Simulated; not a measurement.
# YbCu4Ga8, PBE: a self-consistent calculation at fixed positions

Program: an electronic-structure code (development build), plane waves with its own PAW datasets. The cell is disordered. It was generated, and needn't be a real material.

## Input

Lengths are in Å, energies in eV and positions fractional. Keys for the starting density, mixing and convergence are left out.

```yaml
crystal:
  lattice:
    - [6.182089, -0.46266, -0.078238]
    - [-0.541332, 6.360393, 0.345223]
    - [0.39203, 0.082883, 5.173924]
  atoms:
    - { symbol: Yb, position: [0.532428, 0.406804, 0.641119] }
    - { symbol: Cu, position: [0.595161, 0.749582, 0.957239] }
    - { symbol: Cu, position: [0.793425, 0.073812, 0.676782] }
    - { symbol: Cu, position: [0.78066, 0.4571, 0.154811] }
    - { symbol: Cu, position: [0.235987, 0.188831, 0.316671] }
    - { symbol: Ga, position: [0.901086, 0.055885, 0.12647] }
    - { symbol: Ga, position: [0.575272, 0.839741, 0.404894] }
    - { symbol: Ga, position: [0.177867, 0.079599, 0.779675] }
    - { symbol: Ga, position: [0.01254, 0.411165, 0.767771] }
    - { symbol: Ga, position: [0.948359, 0.758936, 0.411837] }
    - { symbol: Ga, position: [0.265549, 0.73551, 0.708291] }
    - { symbol: Ga, position: [0.181337, 0.552351, 0.185798] }
    - { symbol: Ga, position: [0.54234, 0.108785, 0.054005] }
kpoints:
  mp_grid: { grid: [3, 3, 4], shift: [0.0, 0.0, 0.5] }
magnetization:
  spin_polarized: false
scf:
  occupations: { method: fermi_dirac }
  lower_state_search: "off"
hamiltonian:
  pseudopotentials: { kind: paw }
  xc: pbe
basis:
  ecutwfc: 420
```

## Result

- Free energy: -70557.4960 eV per cell, -5427.4997 eV per atom (its zero depends on the PAW datasets)
- Energy extrapolated to zero smearing: -70557.3966 eV per cell
- Valence electrons: 204
- k-points at the start of the run: 18
- Spin: not polarised

Electrons near each atom are the smooth valence density's integral over a sphere (radii in Å: Yb 1.40, Cu 1.40, Ga 1.40). The spheres may overlap, only waves up to 11 Å⁻¹ are summed, and the values aren't ionic charges.

| Atom | Electrons |
|---|---|
| Yb 1 | 22.20 |
| Cu 2 | 18.71 |
| Cu 3 | 18.81 |
| Cu 4 | 18.64 |
| Cu 5 | 18.65 |
| Ga 6 | 12.45 |
| Ga 7 | 12.45 |
| Ga 8 | 12.42 |
| Ga 9 | 12.31 |
| Ga 10 | 12.31 |
| Ga 11 | 12.44 |
| Ga 12 | 12.16 |
| Ga 13 | 12.44 |

Long-wave Fourier components of the smooth valence density, as its integral over the cell times exp(-iG·r), in electrons:

| h k l | d, Å | Re | Im |
|---|---|---|---|
| 0 1 0 | 6.294 | 2.61 | -9.47 |
| 1 0 0 | 6.104 | -6.56 | 16.3 |
| 0 0 1 | 5.165 | 3.07 | 4.80 |
| 1 -1 0 | 4.792 | 10.1 | 11.7 |
| 0 1 1 | 4.146 | 0.97 | 4.74 |
| 1 0 1 | 4.093 | -2.25 | 1.43 |
| 1 1 0 | 4.062 | -1.93 | -6.85 |
| 0 1 -1 | 3.855 | -3.41 | -1.87 |
| 1 0 -1 | 3.809 | -2.16 | 22.6 |
| 1 -1 1 | 3.514 | -27.7 | 7.18 |
| 1 -1 -1 | 3.512 | -1.55 | 14.9 |
| 1 1 1 | 3.354 | -11.9 | 13.3 |
| 0 2 0 | 3.147 | 5.68 | -11.7 |
| 1 1 -1 | 3.053 | -8.44 | -51.4 |

This state isn't known to be the ground state.
